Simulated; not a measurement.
# La2O2I2, r2SCAN: a self-consistent calculation at fixed positions

Program: an electronic-structure code (development build), plane waves with its own PAW datasets. The cell matches entry 9009171 of the Crystallography Open Database, at 1.030 times its volume per atom.

## Input

Lengths are in Å, energies in eV and positions fractional. Keys for the starting density, mixing and convergence are left out.

```yaml
crystal:
  lattice:
    - [4.185306, 0.0, 0.0]
    - [0.0, 4.185306, 0.0]
    - [0.0, 0.0, 9.216965]
  atoms:
    - { symbol: La, position: [0.0, 0.5, 0.135] }
    - { symbol: La, position: [0.5, 0.0, 0.865] }
    - { symbol: O, position: [0.0, 0.0, 0.0] }
    - { symbol: O, position: [0.5, 0.5, 0.0] }
    - { symbol: I, position: [0.0, 0.5, 0.66] }
    - { symbol: I, position: [0.5, 0.0, 0.34] }
kpoints:
  mp_grid: { grid: [4, 4, 2], shift: [0.5, 0.5, 0.5] }
magnetization:
  spin_polarized: false
scf:
  occupations: { method: fermi_dirac }
  lower_state_search: "off"
hamiltonian:
  pseudopotentials: { kind: paw }
  xc: r2scan
basis:
  ecutwfc: 500
```

## Result

- Free energy: -28735.7311 eV per cell, -4789.2885 eV per atom (its zero depends on the PAW datasets)
- Energy extrapolated to zero smearing: -28735.7311 eV per cell
- Valence electrons: 68
- k-points at the start of the run: 3
- Spin: not polarised

Electrons near each atom are the smooth valence density's integral over a sphere (radii in Å: La 1.40, O 0.95, I 1.40). The spheres may overlap, only waves up to 11 Å⁻¹ are summed, and the values aren't ionic charges.

| Atom | Electrons |
|---|---|
| La 1 | 8.15 |
| La 2 | 8.15 |
| O 3 | 5.70 |
| O 4 | 5.70 |
| I 5 | 15.15 |
| I 6 | 15.15 |

Long-wave Fourier components of the smooth valence density, as its integral over the cell times exp(-iG·r), in electrons:

| h k l | d, Å | Re | Im |
|---|---|---|---|
| 0 0 1 | 9.217 | 7.36 | 0.00 |
| 0 0 2 | 4.609 | -2.05 | 0.00 |
| 0 1 1 | 3.811 | 0.00 | -12.2 |
| 0 1 -1 | 3.811 | 0.00 | 12.2 |
| 1 0 1 | 3.811 | 0.00 | 12.2 |
| 1 0 -1 | 3.811 | 0.00 | -12.2 |
| 0 1 2 | 3.098 | 0.00 | 27.2 |
| 0 1 -2 | 3.098 | 0.00 | -27.2 |
| 1 0 2 | 3.098 | 0.00 | -27.2 |
| 1 0 -2 | 3.098 | 0.00 | 27.2 |
| 0 0 3 | 3.072 | 22.8 | 0.00 |
| 1 1 0 | 2.959 | -18.7 | 0.00 |
| 1 -1 0 | 2.959 | -18.7 | 0.00 |
| 1 1 1 | 2.818 | 14.2 | 0.00 |

This state isn't known to be the ground state.
